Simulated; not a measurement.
# B2Na2Cr4Rb4, PBE: a self-consistent calculation at fixed positions

Program: an electronic-structure code (development build), plane waves with its own PAW datasets. The cell is a known structure type with other elements put in, then strained and with its atoms displaced. It was generated, and needn't be a real material.

## Input

Lengths are in Å, energies in eV and positions fractional. Keys for the starting density, mixing and convergence are left out.

```yaml
crystal:
  lattice:
    - [-0.019382, 4.967298, 0.059752]
    - [6.350889, -2.50798, -0.015307]
    - [-0.098132, 2.360032, -10.176083]
  atoms:
    - { symbol: B, position: [0.499196, 0.987378, 0.999477] }
    - { symbol: Na, position: [0.273405, 0.440308, 0.864052] }
    - { symbol: Na, position: [0.71409, 0.532067, 0.128591] }
    - { symbol: Cr, position: [0.474103, 0.289728, 0.373543] }
    - { symbol: Cr, position: [0.523108, 0.698272, 0.618962] }
    - { symbol: Rb, position: [0.034084, 0.877397, 0.824817] }
    - { symbol: Rb, position: [0.978643, 0.148288, 0.199493] }
    - { symbol: B, position: [0.491681, 0.484966, 0.495768] }
    - { symbol: Cr, position: [0.335697, 0.753045, 0.093423] }
    - { symbol: Cr, position: [0.681218, 0.233137, 0.91086] }
    - { symbol: Rb, position: [0.203532, 0.766392, 0.409474] }
    - { symbol: Rb, position: [0.778544, 0.243227, 0.612636] }
kpoints:
  mp_grid: { grid: [4, 3, 2], shift: [0.0, 0.0, 0.5] }
magnetization:
  spin_polarized: false
scf:
  occupations: { method: fermi_dirac }
  lower_state_search: "off"
hamiltonian:
  pseudopotentials: { kind: paw }
  xc: pbe
basis:
  ecutwfc: 420
```

## Result

- Free energy: -29843.0108 eV per cell, -2486.9176 eV per atom (its zero depends on the PAW datasets)
- Energy extrapolated to zero smearing: -29842.3626 eV per cell
- Valence electrons: 116
- k-points at the start of the run: 12
- Spin: not polarised

Electrons near each atom are the smooth valence density's integral over a sphere (radii in Å: B 1.15, Na 1.40, Cr 1.40, Rb 1.40). The spheres may overlap, only waves up to 11 Å⁻¹ are summed, and the values aren't ionic charges.

| Atom | Electrons |
|---|---|
| B 1 | 3.25 |
| Na 2 | 8.42 |
| Na 3 | 8.42 |
| Cr 4 | 13.41 |
| Cr 5 | 13.27 |
| Rb 6 | 7.50 |
| Rb 7 | 7.50 |
| B 8 | 3.27 |
| Cr 9 | 13.35 |
| Cr 10 | 13.35 |
| Rb 11 | 7.51 |
| Rb 12 | 7.52 |

Long-wave Fourier components of the smooth valence density, as its integral over the cell times exp(-iG·r), in electrons:

| h k l | d, Å | Re | Im |
|---|---|---|---|
| 0 0 1 | 10.204 | 8.09 | -0.12 |
| 0 1 0 | 6.341 | -10.7 | -2.41 |
| 0 1 -1 | 5.412 | 4.88 | -1.28 |
| 0 1 1 | 5.359 | 2.72 | -0.28 |
| 0 0 2 | 5.102 | 8.88 | 0.76 |
| 1 -1 0 | 4.540 | -9.27 | 0.71 |
| 1 0 0 | 4.524 | -26.0 | -0.17 |
| 1 -1 1 | 4.503 | -24.7 | 1.50 |
| 1 0 1 | 4.473 | 0.22 | 1.89 |
| 0 1 -2 | 3.997 | -31.6 | -0.01 |
| 0 1 2 | 3.954 | 25.5 | 6.90 |
| 1 0 -1 | 3.865 | 13.5 | 0.11 |
| 1 -1 -1 | 3.865 | -0.55 | 1.57 |
| 1 -1 2 | 3.799 | 8.68 | 0.28 |

This state isn't known to be the ground state.
